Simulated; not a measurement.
# SrFe2As2, PBE: a self-consistent calculation at fixed positions

Program: an electronic-structure code (development build), plane waves with its own PAW datasets. The cell is a known structure type with other elements put in, then strained and with its atoms displaced. It was generated, and needn't be a real material.

## Input

Lengths are in Å, energies in eV and positions fractional. Keys for the starting density, mixing and convergence are left out.

```yaml
crystal:
  lattice:
    - [-2.727291, 2.699679, 0.000969]
    - [0.008406, 2.710298, 5.952499]
    - [2.736594, 2.709077, 0.004429]
  atoms:
    - { symbol: Sr, position: [0.118342, 0.962811, 0.989242] }
    - { symbol: Fe, position: [0.762766, 0.517745, 0.264895] }
    - { symbol: Fe, position: [0.256295, 0.537989, 0.768136] }
    - { symbol: As, position: [0.641974, 0.717982, 0.614412] }
    - { symbol: As, position: [0.329899, 0.313735, 0.277035] }
kpoints:
  mp_grid: { grid: [5, 3, 5], shift: [0.5, 0.5, 0.5] }
magnetization:
  spin_polarized: false
scf:
  occupations: { method: fermi_dirac }
  lower_state_search: "off"
hamiltonian:
  pseudopotentials: { kind: paw }
  xc: pbe
basis:
  ecutwfc: 420
```

## Result

- Free energy: -22218.3636 eV per cell, -4443.6727 eV per atom (its zero depends on the PAW datasets)
- Energy extrapolated to zero smearing: -22218.3082 eV per cell
- Valence electrons: 72
- k-points at the start of the run: 38
- Spin: not polarised

Electrons near each atom are the smooth valence density's integral over a sphere (radii in Å: Sr 1.40, Fe 1.40, As 1.40). The spheres may overlap, only waves up to 11 Å⁻¹ are summed, and the values aren't ionic charges.

| Atom | Electrons |
|---|---|
| Sr 1 | 8.16 |
| Fe 2 | 16.39 |
| Fe 3 | 16.58 |
| As 4 | 14.92 |
| As 5 | 14.71 |

Long-wave Fourier components of the smooth valence density, as its integral over the cell times exp(-iG·r), in electrons:

| h k l | d, Å | Re | Im |
|---|---|---|---|
| 0 1 0 | 5.950 | -29.0 | 7.72 |
| 0 1 1 | 3.666 | -11.5 | -1.51 |
| 0 0 1 | 3.661 | -4.48 | -3.32 |
| 1 1 0 | 3.653 | -8.16 | -2.93 |
| 1 0 0 | 3.651 | -7.84 | -5.05 |
| 0 2 0 | 2.975 | 9.04 | -2.43 |
| 0 2 1 | 2.766 | 23.1 | 3.20 |
| 0 1 -1 | 2.760 | 22.0 | -7.31 |
| 1 2 0 | 2.759 | 19.4 | -2.19 |
| 1 -1 0 | 2.757 | 18.3 | -0.22 |
| 1 0 -1 | 2.732 | -0.58 | -8.71 |
| 1 1 1 | 2.704 | 0.90 | 11.5 |
| 1 -1 -1 | 2.484 | 17.8 | 1.92 |
| 1 1 -1 | 2.482 | 17.0 | -2.35 |

This state isn't known to be the ground state.
